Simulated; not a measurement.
# Sb3Pb2, a composed functional: a self-consistent calculation at fixed positions

Program: an electronic-structure code (development build), plane waves with its own PAW datasets. The system is an isolated atom, molecule or cluster in a periodic box.

## Input

Lengths are in Å, energies in eV and positions fractional. Keys for the starting density, mixing and convergence are left out.

```yaml
crystal:
  lattice:
    - [14.442832, 0.0, 0.0]
    - [0.0, 15.253713, 0.0]
    - [0.0, 0.0, 14.263362]
  atoms:
    - { symbol: Sb, position: [0.373603678, 0.657958017, 0.63420894] }
    - { symbol: Pb, position: [0.45285571, 0.507201243, 0.553942541] }
    - { symbol: Pb, position: [0.361245654, 0.342041983, 0.595546915] }
    - { symbol: Sb, position: [0.463296338, 0.558033209, 0.36579106] }
    - { symbol: Sb, position: [0.638754346, 0.525322307, 0.612563629] }
kpoints:
  mp_grid: { grid: [1, 1, 1], shift: [0.0, 0.0, 0.0] }
magnetization:
  spin_polarized: false
scf:
  occupations: { method: fermi_dirac }
  lower_state_search: "off"
hamiltonian:
  pseudopotentials: { kind: paw }
  xc: { exchange: r2scan, correlation: pbe }
total_charge: 1
basis:
  ecutwfc: 500
```

## Result

- Free energy: -43319.9184 eV per cell, -8663.9837 eV per atom (its zero depends on the PAW datasets)
- Energy extrapolated to zero smearing: -43319.7628 eV per cell
- Valence electrons: 72
- k-points at the start of the run: 1
- Spin: not polarised

Electrons near each atom are the smooth valence density's integral over a sphere (radii in Å: Sb 1.40, Pb 1.40). The spheres may overlap, only waves up to 11 Å⁻¹ are summed, and the values aren't ionic charges.

| Atom | Electrons |
|---|---|
| Sb 1 | 12.82 |
| Pb 2 | 12.15 |
| Pb 3 | 11.80 |
| Sb 4 | 12.82 |
| Sb 5 | 12.81 |

Long-wave Fourier components of the smooth valence density, as its integral over the cell times exp(-iG·r), in electrons:

| h k l | d, Å | Re | Im |
|---|---|---|---|
| 0 1 0 | 15.254 | -56.5 | 9.31 |
| 1 0 0 | 14.443 | -54.9 | -16.4 |
| 0 0 1 | 14.263 | -53.8 | 21.2 |
| 1 1 0 | 10.488 | 44.2 | -1.34 |
| 1 -1 0 | 10.488 | 44.4 | 15.4 |
| 0 1 1 | 10.418 | 41.9 | -18.0 |
| 0 1 -1 | 10.418 | 43.4 | 8.52 |
| 1 0 1 | 10.149 | 46.0 | 0.40 |
| 1 0 -1 | 10.149 | 36.3 | 24.1 |
| 1 1 1 | 8.449 | -31.6 | 5.85 |
| 1 1 -1 | 8.449 | -32.7 | -7.37 |
| 1 -1 1 | 8.449 | -34.1 | -2.99 |
| 1 -1 -1 | 8.449 | -36.0 | -17.2 |
| 0 2 0 | 7.627 | 25.1 | -15.6 |

This state isn't known to be the ground state.
